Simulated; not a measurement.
# LaRh3B, a composed functional: a self-consistent calculation at fixed positions

Program: an electronic-structure code (development build), plane waves with its own PAW datasets. The cell is strained, with displaced atoms. It was generated, and needn't be a real material.

## Input

Lengths are in Å, energies in eV and positions fractional. Keys for the starting density, mixing and convergence are left out.

```yaml
crystal:
  lattice:
    - [4.237557, -0.000266, -0.000278]
    - [-0.000266, 4.240037, -0.001634]
    - [-0.000278, -0.001634, 4.238816]
  atoms:
    - { symbol: La, position: [0.991204, 0.985254, 0.004825] }
    - { symbol: Rh, position: [0.980199, 0.531553, 0.484475] }
    - { symbol: Rh, position: [0.479692, 0.961164, 0.494314] }
    - { symbol: Rh, position: [0.510827, 0.482718, 0.000131] }
    - { symbol: B, position: [0.484064, 0.530159, 0.480567] }
kpoints:
  mp_grid: { grid: [4, 4, 4], shift: [0.0, 0.0, 0.0] }
magnetization:
  spin_polarized: false
scf:
  occupations: { method: cold, width: 0.0168 }
  lower_state_search: "off"
hamiltonian:
  pseudopotentials: { kind: paw }
  xc: { exchange: { pbe: 0.82, rpbe: 0.18 }, correlation: lda }
basis:
  ecutwfc: 420
```

## Result

- Free energy: -25842.5535 eV per cell, -5168.5107 eV per atom (its zero depends on the PAW datasets)
- Energy extrapolated to zero smearing: -25842.5535 eV per cell
- Valence electrons: 65
- k-points at the start of the run: 36
- Spin: not polarised

Electrons near each atom are the smooth valence density's integral over a sphere (radii in Å: La 1.40, Rh 1.40, B 1.15). The spheres may overlap, only waves up to 11 Å⁻¹ are summed, and the values aren't ionic charges.

| Atom | Electrons |
|---|---|
| La 1 | 8.46 |
| Rh 2 | 16.56 |
| Rh 3 | 16.66 |
| Rh 4 | 16.51 |
| B 5 | 3.61 |

Long-wave Fourier components of the smooth valence density, as its integral over the cell times exp(-iG·r), in electrons:

| h k l | d, Å | Re | Im |
|---|---|---|---|
| 0 1 0 | 4.240 | -9.03 | 5.45 |
| 0 0 1 | 4.239 | -8.89 | -2.26 |
| 1 0 0 | 4.238 | -8.94 | 1.03 |
| 0 1 -1 | 2.999 | -5.62 | -6.55 |
| 1 -1 0 | 2.998 | -4.95 | -3.78 |
| 1 1 0 | 2.997 | -4.64 | -2.25 |
| 1 0 -1 | 2.997 | -5.40 | 1.73 |
| 1 0 1 | 2.997 | -5.26 | 0.54 |
| 0 1 1 | 2.997 | -4.92 | -5.10 |
| 1 1 -1 | 2.448 | 27.4 | 2.50 |
| 1 -1 1 | 2.448 | 27.2 | 0.70 |
| 1 -1 -1 | 2.447 | 27.6 | -1.12 |
| 1 1 1 | 2.446 | 27.3 | 4.36 |
| 0 2 0 | 2.120 | 22.6 | 2.30 |

This state isn't known to be the ground state.
